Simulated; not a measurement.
# Ge4Ni2Tb2, a composed functional: a self-consistent calculation at fixed positions

Program: an electronic-structure code (development build), plane waves with its own PAW datasets. The cell is strained, with displaced atoms. It was generated, and needn't be a real material.

## Input

Lengths are in Å, energies in eV and positions fractional. Keys for the starting density, mixing and convergence are left out.

```yaml
crystal:
  lattice:
    - [4.029346, 0.064052, 0.068349]
    - [1.887137, -8.152767, -0.001661]
    - [-0.067071, -0.017661, -4.084307]
  atoms:
    - { symbol: Ge, position: [0.424841, 0.102551, 0.772009] }
    - { symbol: Ge, position: [0.530336, 0.901179, 0.246536] }
    - { symbol: Ge, position: [0.739376, 0.499918, 0.77095] }
    - { symbol: Ge, position: [0.236932, 0.477265, 0.241116] }
    - { symbol: Ni, position: [0.346455, 0.359065, 0.749347] }
    - { symbol: Ni, position: [0.677084, 0.636746, 0.233984] }
    - { symbol: Tb, position: [0.132783, 0.782811, 0.767765] }
    - { symbol: Tb, position: [0.881214, 0.220939, 0.254287] }
kpoints:
  mp_grid: { grid: [5, 3, 5], shift: [0.5, 0.5, 0.5] }
magnetization:
  spin_polarized: false
scf:
  occupations: { method: fermi_dirac, width: 0.0136 }
  lower_state_search: "off"
hamiltonian:
  pseudopotentials: { kind: paw }
  xc:
    exchange: { pbe: { weight: 1.0, kappa: 0.839, mu: 0.2525 } }
    correlation: lyp
basis:
  ecutwfc: 420
```

## Result

- Free energy: -48894.7640 eV per cell, -6111.8455 eV per atom (its zero depends on the PAW datasets)
- Energy extrapolated to zero smearing: -48894.7601 eV per cell
- Valence electrons: 130
- k-points at the start of the run: 38
- Spin: not polarised

Electrons near each atom are the smooth valence density's integral over a sphere (radii in Å: Ge 1.40, Ni 1.38, Tb 1.40). The spheres may overlap, only waves up to 11 Å⁻¹ are summed, and the values aren't ionic charges.

| Atom | Electrons |
|---|---|
| Ge 1 | 13.35 |
| Ge 2 | 13.25 |
| Ge 3 | 13.51 |
| Ge 4 | 13.41 |
| Ni 5 | 18.51 |
| Ni 6 | 18.25 |
| Tb 7 | 16.95 |
| Tb 8 | 17.01 |

Long-wave Fourier components of the smooth valence density, as its integral over the cell times exp(-iG·r), in electrons:

| h k l | d, Å | Re | Im |
|---|---|---|---|
| 0 1 0 | 8.181 | -20.4 | -2.51 |
| 0 2 0 | 4.091 | -2.83 | 3.52 |
| 0 0 1 | 4.082 | 6.61 | -0.21 |
| 1 0 0 | 3.938 | -16.4 | -2.65 |
| 1 1 0 | 3.882 | -9.72 | -3.66 |
| 0 1 1 | 3.665 | 6.53 | 2.44 |
| 0 1 -1 | 3.642 | -9.19 | 1.87 |
| 1 -1 0 | 3.289 | 3.85 | -3.77 |
| 1 2 0 | 3.192 | 8.18 | -1.40 |
| 0 2 1 | 2.901 | -13.0 | -2.29 |
| 1 0 -1 | 2.884 | -27.5 | 3.27 |
| 0 2 -1 | 2.878 | 15.2 | -1.14 |
| 1 1 -1 | 2.856 | 23.2 | -5.33 |
| 1 0 1 | 2.787 | 24.2 | -2.63 |

This state isn't known to be the ground state.
